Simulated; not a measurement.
# Yb2Rb2Se6Ta2, PBE: a self-consistent calculation at fixed positions

Program: an electronic-structure code (development build), plane waves with its own PAW datasets. The cell is a known structure type with other elements put in, then strained and with its atoms displaced. It was generated, and needn't be a real material.

## Input

Lengths are in Å, energies in eV and positions fractional. Keys for the starting density, mixing and convergence are left out.

```yaml
crystal:
  lattice:
    - [3.882227, -0.067999, -0.018737]
    - [2.072494, -7.934091, 0.08904]
    - [0.049564, 0.134734, -10.524343]
  atoms:
    - { symbol: Yb, position: [0.989561, 0.000841, 0.002166] }
    - { symbol: Yb, position: [0.997012, 0.0002, 0.502694] }
    - { symbol: Rb, position: [0.720222, 0.518465, 0.754921] }
    - { symbol: Rb, position: [0.231841, 0.492677, 0.239822] }
    - { symbol: Se, position: [0.401289, 0.233297, 0.940393] }
    - { symbol: Se, position: [0.643216, 0.765237, 0.440499] }
    - { symbol: Se, position: [0.589439, 0.76178, 0.058457] }
    - { symbol: Se, position: [0.367213, 0.239084, 0.55335] }
    - { symbol: Se, position: [0.027814, 0.887235, 0.762159] }
    - { symbol: Se, position: [0.926828, 0.113575, 0.248645] }
    - { symbol: Ta, position: [0.451498, 0.092386, 0.750193] }
    - { symbol: Ta, position: [0.543888, 0.926913, 0.257407] }
kpoints:
  mp_grid: { grid: [5, 3, 2], shift: [0.0, 0.0, 0.5] }
magnetization:
  spin_polarized: false
scf:
  occupations: { method: fermi_dirac }
  lower_state_search: "off"
hamiltonian:
  pseudopotentials: { kind: paw }
  xc: pbe
basis:
  ecutwfc: 420
```

## Result

- Free energy: -86814.8236 eV per cell, -7234.5686 eV per atom (its zero depends on the PAW datasets)
- Energy extrapolated to zero smearing: -86814.6619 eV per cell
- Valence electrons: 188
- k-points at the start of the run: 15
- Spin: not polarised

Electrons near each atom are the smooth valence density's integral over a sphere (radii in Å: Yb 1.40, Rb 1.40, Se 1.40, Ta 1.40). The spheres may overlap, only waves up to 11 Å⁻¹ are summed, and the values aren't ionic charges.

| Atom | Electrons |
|---|---|
| Yb 1 | 22.33 |
| Yb 2 | 22.27 |
| Rb 3 | 7.47 |
| Rb 4 | 7.47 |
| Se 5 | 15.38 |
| Se 6 | 15.30 |
| Se 7 | 15.22 |
| Se 8 | 15.26 |
| Se 9 | 15.33 |
| Se 10 | 15.41 |
| Ta 11 | 11.52 |
| Ta 12 | 11.51 |

Long-wave Fourier components of the smooth valence density, as its integral over the cell times exp(-iG·r), in electrons:

| h k l | d, Å | Re | Im |
|---|---|---|---|
| 0 0 1 | 10.521 | 1.36 | -0.39 |
| 0 1 0 | 7.895 | 77.4 | -0.84 |
| 0 1 -1 | 6.394 | -11.4 | 1.20 |
| 0 1 1 | 6.239 | 11.3 | 0.15 |
| 0 0 2 | 5.261 | 22.2 | 2.10 |
| 0 1 -2 | 4.430 | 20.0 | -1.90 |
| 0 1 2 | 4.327 | 17.3 | 1.97 |
| 0 2 0 | 3.947 | 10.8 | -2.16 |
| 1 1 0 | 3.799 | 7.33 | 5.61 |
| 1 0 0 | 3.739 | 7.45 | 4.53 |
| 0 2 -1 | 3.727 | 6.39 | 0.32 |
| 0 2 1 | 3.665 | -5.17 | -2.18 |
| 1 1 1 | 3.577 | -8.95 | 0.15 |
| 1 1 -1 | 3.568 | 19.8 | -0.44 |

This state isn't known to be the ground state.
